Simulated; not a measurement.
# Mn2Cl4, a composed functional: a self-consistent calculation at fixed positions

Program: an electronic-structure code (development build), plane waves with its own PAW datasets. The cell is a known structure type with other elements put in, at an estimated volume. It was generated, and needn't be a real material.

## Input

Lengths are in Å, energies in eV and positions fractional. Keys for the starting density, mixing and convergence are left out.

```yaml
crystal:
  lattice:
    - [5.87783548, 0.0, 0.0]
    - [0.0, 5.87783548, 0.0]
    - [0.0, 0.0, 4.143971]
  atoms:
    - { symbol: Mn, position: [0.0, 0.0, 0.0], spin: 4.5 }
    - { symbol: Mn, position: [0.5, 0.5, 0.5], spin: 4.5 }
    - { symbol: Cl, position: [0.301, 0.301, 0.0] }
    - { symbol: Cl, position: [0.199, 0.801, 0.5] }
    - { symbol: Cl, position: [0.699, 0.699, 0.0] }
    - { symbol: Cl, position: [0.801, 0.199, 0.5] }
kpoints:
  mp_grid: { grid: [2, 2, 3], shift: [0, 0, 0] }
magnetization:
  spin_polarized: true
scf:
  occupations: { method: fermi_dirac }
  lower_state_search: full
hamiltonian:
  pseudopotentials: { kind: paw }
  xc:
    exchange: pbe
    correlation: pbe
    exx: [{ coeff: 0.321, omega: 0.8 }, { coeff: 0.079 }]
basis:
  ecutwfc: 420
```

## Result

The hybrid ran on the mesh above. Its free energy and density were then corrected to a 3×3×4 mesh, by adding the change that a PBE run showed between the two meshes.

- Free energy: -12126.0096 eV per cell, -2021.0016 eV per atom (its zero depends on the PAW datasets)
- Valence electrons: 58
- Spin: collinear
- Total spin moment of the cell: about 0.0 μB

Electrons near each atom are the smooth valence density's integral over a sphere (radii in Å: Mn 1.40, Cl 1.28). The spheres may overlap, only waves up to 11 Å⁻¹ are summed, and the values aren't ionic charges. The spin moments are the program's own, from other spheres that don't overlap.

| Atom | Electrons | Spin moment, μB |
|---|---|---|
| Mn 1 | 13.69 | -4.50 |
| Mn 2 | 13.69 | 4.50 |
| Cl 3 | 6.26 | 0.02 |
| Cl 4 | 6.26 | -0.02 |
| Cl 5 | 6.26 | 0.02 |
| Cl 6 | 6.26 | -0.02 |

Long-wave Fourier components of the smooth valence density, as its integral over the cell times exp(-iG·r), in electrons:

| h k l | d, Å | Re | Im |
|---|---|---|---|
| 1 1 0 | 4.156 | 25.6 | 0.00 |
| 1 -1 0 | 4.156 | 25.6 | 0.00 |
| 0 1 1 | 3.387 | 16.7 | 0.00 |
| 0 1 -1 | 3.387 | 16.7 | 0.00 |
| 1 0 1 | 3.387 | 16.7 | 0.00 |
| 1 0 -1 | 3.387 | 16.7 | 0.00 |
| 0 2 0 | 2.939 | 9.44 | 0.00 |
| 2 0 0 | 2.939 | 9.44 | 0.00 |
| 1 1 1 | 2.935 | -12.4 | 0.00 |
| 1 1 -1 | 2.935 | -12.4 | 0.00 |
| 1 -1 1 | 2.935 | 12.4 | 0.00 |
| 1 -1 -1 | 2.935 | 12.4 | 0.00 |
| 1 2 0 | 2.629 | 6.40 | 0.00 |
| 1 -2 0 | 2.629 | -6.40 | 0.00 |

This state isn't known to be the ground state.
